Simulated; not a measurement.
# WOBr4, PBE +U: a self-consistent calculation at fixed positions

Program: an electronic-structure code (development build), plane waves with its own PAW datasets. The cell is a known structure type with other elements put in, at an estimated volume. It was generated, and needn't be a real material.

## Input

Lengths are in Å, energies in eV and positions fractional. Keys for the starting density, mixing and convergence are left out.

```yaml
crystal:
  lattice:
    - [0.0, 0.0, 4.182772]
    - [4.439288, -4.439288, 2.091386]
    - [4.439288, 4.439288, -2.091386]
  atoms:
    - { symbol: W, position: [0.0, 0.0, 0.0] }
    - { symbol: O, position: [0.545, 0.0, 0.0] }
    - { symbol: Br, position: [0.3373, 0.8085, 0.3253] }
    - { symbol: Br, position: [0.1458, 0.6747, 0.8085] }
    - { symbol: Br, position: [0.8205, 0.1915, 0.6747] }
    - { symbol: Br, position: [0.012, 0.3253, 0.1915] }
kpoints:
  mp_grid: { grid: [5, 3, 3], shift: [0.0, 0.0, 0.0] }
magnetization:
  spin_polarized: false
scf:
  occupations: { method: fermi_dirac, width: 0.0141 }
  lower_state_search: "off"
hamiltonian:
  pseudopotentials: { kind: paw }
  xc: pbe
  hubbard:
    projectors: all-electron-ortho-atomic
    sites: [{ species: W, l: d, u_eff: 1.79 }]
basis:
  ecutwfc: 420
```

## Result

- Free energy: -22085.0973 eV per cell, -3680.8496 eV per atom (its zero depends on the PAW datasets)
- Energy extrapolated to zero smearing: -22085.0973 eV per cell
- Valence electrons: 48
- k-points at the start of the run: 23
- Spin: not polarised

Electrons near each atom are the smooth valence density's integral over a sphere (radii in Å: W 1.40, O 0.95, Br 1.40). The spheres may overlap, only waves up to 11 Å⁻¹ are summed, and the values aren't ionic charges.

| Atom | Electrons |
|---|---|
| W 1 | 12.60 |
| O 2 | 5.61 |
| Br 3 | 6.13 |
| Br 4 | 6.13 |
| Br 5 | 6.13 |
| Br 6 | 6.13 |

Eigenvalues of the Hubbard occupation matrices (for one spin):

- W 1 5d: 0.40 0.41 0.41 0.41 0.51

Long-wave Fourier components of the smooth valence density, as its integral over the cell times exp(-iG·r), in electrons:

| h k l | d, Å | Re | Im |
|---|---|---|---|
| 0 0 1 | 6.278 | 16.2 | 0.00 |
| 0 1 0 | 6.278 | 16.2 | 0.00 |
| 0 1 1 | 4.439 | 12.0 | 0.00 |
| 0 1 -1 | 4.439 | 12.0 | 0.00 |
| 1 0 0 | 3.784 | 10.1 | -1.84 |
| 1 0 -1 | 3.784 | 10.1 | -1.84 |
| 1 1 0 | 3.784 | 10.1 | -1.84 |
| 1 1 -1 | 3.784 | 10.1 | -1.84 |
| 0 0 2 | 3.139 | 3.74 | 0.00 |
| 0 2 0 | 3.139 | 3.74 | 0.00 |
| 1 0 1 | 2.880 | 1.91 | 1.66 |
| 1 0 -2 | 2.880 | -5.19 | 5.48 |
| 1 1 1 | 2.880 | -5.19 | 5.48 |
| 1 1 -2 | 2.880 | 1.91 | 1.66 |

This state isn't known to be the ground state.
